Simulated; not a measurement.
# Ga4CaBaO8, PBE: a self-consistent calculation at fixed positions

Program: an electronic-structure code (development build), plane waves with its own PAW datasets. The cell is strained, with displaced atoms. It was generated, and needn't be a real material.

## Input

Lengths are in Å, energies in eV and positions fractional. Keys for the starting density, mixing and convergence are left out.

```yaml
crystal:
  lattice:
    - [0.031019, 0.008918, 5.137034]
    - [4.212102, -4.616804, 2.585364]
    - [4.111614, 4.554538, -2.535759]
  atoms:
    - { symbol: Ga, position: [0.631127, 0.120425, 0.456772] }
    - { symbol: Ga, position: [0.27396, 0.884735, 0.540097] }
    - { symbol: Ga, position: [0.630089, 0.531799, 0.87647] }
    - { symbol: Ga, position: [0.293954, 0.473018, 0.123529] }
    - { symbol: Ca, position: [0.928095, 0.504718, 0.508436] }
    - { symbol: Ba, position: [0.006053, 0.001646, 0.003815] }
    - { symbol: O, position: [0.275801, 0.114105, 0.45966] }
    - { symbol: O, position: [0.931397, 0.873212, 0.526838] }
    - { symbol: O, position: [0.260064, 0.540389, 0.870435] }
    - { symbol: O, position: [0.918549, 0.465252, 0.119672] }
    - { symbol: O, position: [0.413359, 0.673404, 0.321823] }
    - { symbol: O, position: [0.754288, 0.330151, 0.677173] }
    - { symbol: O, position: [0.561456, 0.196872, 0.188048] }
    - { symbol: O, position: [0.566232, 0.830192, 0.80817] }
kpoints:
  mp_grid: { grid: [4, 3, 3], shift: [0.0, 0.0, 0.5] }
magnetization:
  spin_polarized: false
scf:
  occupations: { method: fermi_dirac }
  lower_state_search: "off"
hamiltonian:
  pseudopotentials: { kind: paw }
  xc: pbe
basis:
  ecutwfc: 420
```

## Result

- Free energy: -27448.3288 eV per cell, -1960.5949 eV per atom (its zero depends on the PAW datasets)
- Energy extrapolated to zero smearing: -27448.3288 eV per cell
- Valence electrons: 120
- k-points at the start of the run: 19
- Spin: not polarised

Electrons near each atom are the smooth valence density's integral over a sphere (radii in Å: Ga 1.40, Ca 1.40, Ba 1.40, O 0.95). The spheres may overlap, only waves up to 11 Å⁻¹ are summed, and the values aren't ionic charges.

| Atom | Electrons |
|---|---|
| Ga 1 | 13.42 |
| Ga 2 | 13.72 |
| Ga 3 | 13.52 |
| Ga 4 | 13.53 |
| Ca 5 | 8.47 |
| Ba 6 | 7.35 |
| O 7 | 5.79 |
| O 8 | 5.81 |
| O 9 | 5.78 |
| O 10 | 5.77 |
| O 11 | 5.76 |
| O 12 | 5.77 |
| O 13 | 5.72 |
| O 14 | 5.67 |

Long-wave Fourier components of the smooth valence density, as the integral over the cell of the density times exp(-iG·r), in electrons:

| h k l | d, Å | Re | Im |
|---|---|---|---|
| 0 1 0 | 6.213 | -10.1 | 0.45 |
| 0 0 1 | 6.120 | -10.6 | -0.16 |
| 0 1 -1 | 4.590 | -17.7 | 0.05 |
| 1 0 0 | 4.489 | -12.5 | -1.16 |
| 1 1 -1 | 4.476 | -12.4 | -0.30 |
| 1 1 0 | 4.395 | 12.1 | -0.40 |
| 1 0 -1 | 4.348 | 9.38 | -1.54 |
| 0 1 1 | 4.161 | -37.9 | -0.78 |
| 1 2 -1 | 3.182 | -14.3 | -0.98 |
| 1 -1 0 | 3.174 | -12.7 | -3.94 |
| 1 0 1 | 3.167 | -12.6 | -0.10 |
| 1 1 -2 | 3.139 | -10.1 | -0.51 |
| 0 2 0 | 3.106 | 25.5 | -0.07 |
| 1 2 0 | 3.075 | 16.3 | 8.72 |

This state isn't known to be the ground state.
